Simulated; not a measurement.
# Hg2Cs4Se4, a composed functional: a self-consistent calculation at fixed positions

Program: an electronic-structure code (development build), plane waves with its own PAW datasets. The cell is strained, with displaced atoms. It was generated, and needn't be a real material.

## Input

Lengths are in Å, energies in eV and positions fractional. Keys for the starting density, mixing and convergence are left out.

```yaml
crystal:
  lattice:
    - [8.337173, 0.114539, -0.050646]
    - [0.14456, 10.222773, 0.242431]
    - [-0.029151, 0.110563, 4.678169]
  atoms:
    - { symbol: Hg, position: [0.51152, 0.517307, 0.008065] }
    - { symbol: Hg, position: [0.999133, 0.000108, 0.014914] }
    - { symbol: Cs, position: [0.392081, 0.825382, 0.516627] }
    - { symbol: Cs, position: [0.603763, 0.157051, 0.473524] }
    - { symbol: Cs, position: [0.912721, 0.673131, 0.462485] }
    - { symbol: Cs, position: [0.112456, 0.337115, 0.50689] }
    - { symbol: Se, position: [0.238659, 0.580788, 0.979297] }
    - { symbol: Se, position: [0.780583, 0.415002, 0.989138] }
    - { symbol: Se, position: [0.711719, 0.901576, 0.000843] }
    - { symbol: Se, position: [0.269555, 0.083866, 0.005586] }
kpoints:
  mp_grid: { grid: [2, 2, 4], shift: [0.0, 0.0, 0.5] }
magnetization:
  spin_polarized: false
scf:
  occupations: { method: fermi_dirac }
  lower_state_search: "off"
hamiltonian:
  pseudopotentials: { kind: paw }
  xc: { exchange: r2scan, correlation: pbesol }
basis:
  ecutwfc: 500
```

## Result

- Free energy: -72414.6121 eV per cell, -7241.4612 eV per atom (its zero depends on the PAW datasets)
- Energy extrapolated to zero smearing: -72414.6121 eV per cell
- Valence electrons: 140
- k-points at the start of the run: 8
- Spin: not polarised

Electrons near each atom are the smooth valence density's integral over a sphere (radii in Å: Hg 1.40, Cs 1.40, Se 1.40). The spheres may overlap, only waves up to 11 Å⁻¹ are summed, and the values aren't ionic charges.

| Atom | Electrons |
|---|---|
| Hg 1 | 18.71 |
| Hg 2 | 18.58 |
| Cs 3 | 6.71 |
| Cs 4 | 6.70 |
| Cs 5 | 6.70 |
| Cs 6 | 6.70 |
| Se 7 | 15.17 |
| Se 8 | 15.07 |
| Se 9 | 14.99 |
| Se 10 | 15.07 |

Long-wave Fourier components of the smooth valence density, as its integral over the cell times exp(-iG·r), in electrons:

| h k l | d, Å | Re | Im |
|---|---|---|---|
| 0 1 0 | 10.211 | -0.60 | 3.60 |
| 1 0 0 | 8.334 | -1.15 | -0.21 |
| 1 1 0 | 6.548 | 15.8 | -4.28 |
| 1 -1 0 | 6.369 | 17.7 | 2.69 |
| 0 2 0 | 5.106 | 46.9 | -2.38 |
| 0 0 1 | 4.674 | 64.9 | -1.57 |
| 1 2 0 | 4.410 | -35.9 | 2.46 |
| 0 1 1 | 4.329 | -1.13 | -1.18 |
| 1 -2 0 | 4.300 | 35.5 | -4.68 |
| 0 1 -1 | 4.175 | -0.27 | 5.15 |
| 2 0 0 | 4.167 | -13.9 | -2.31 |
| 1 0 -1 | 4.100 | -3.41 | 2.48 |
| 1 0 1 | 4.054 | 0.56 | 0.73 |
| 2 1 0 | 3.897 | -5.43 | -0.09 |

This state isn't known to be the ground state.
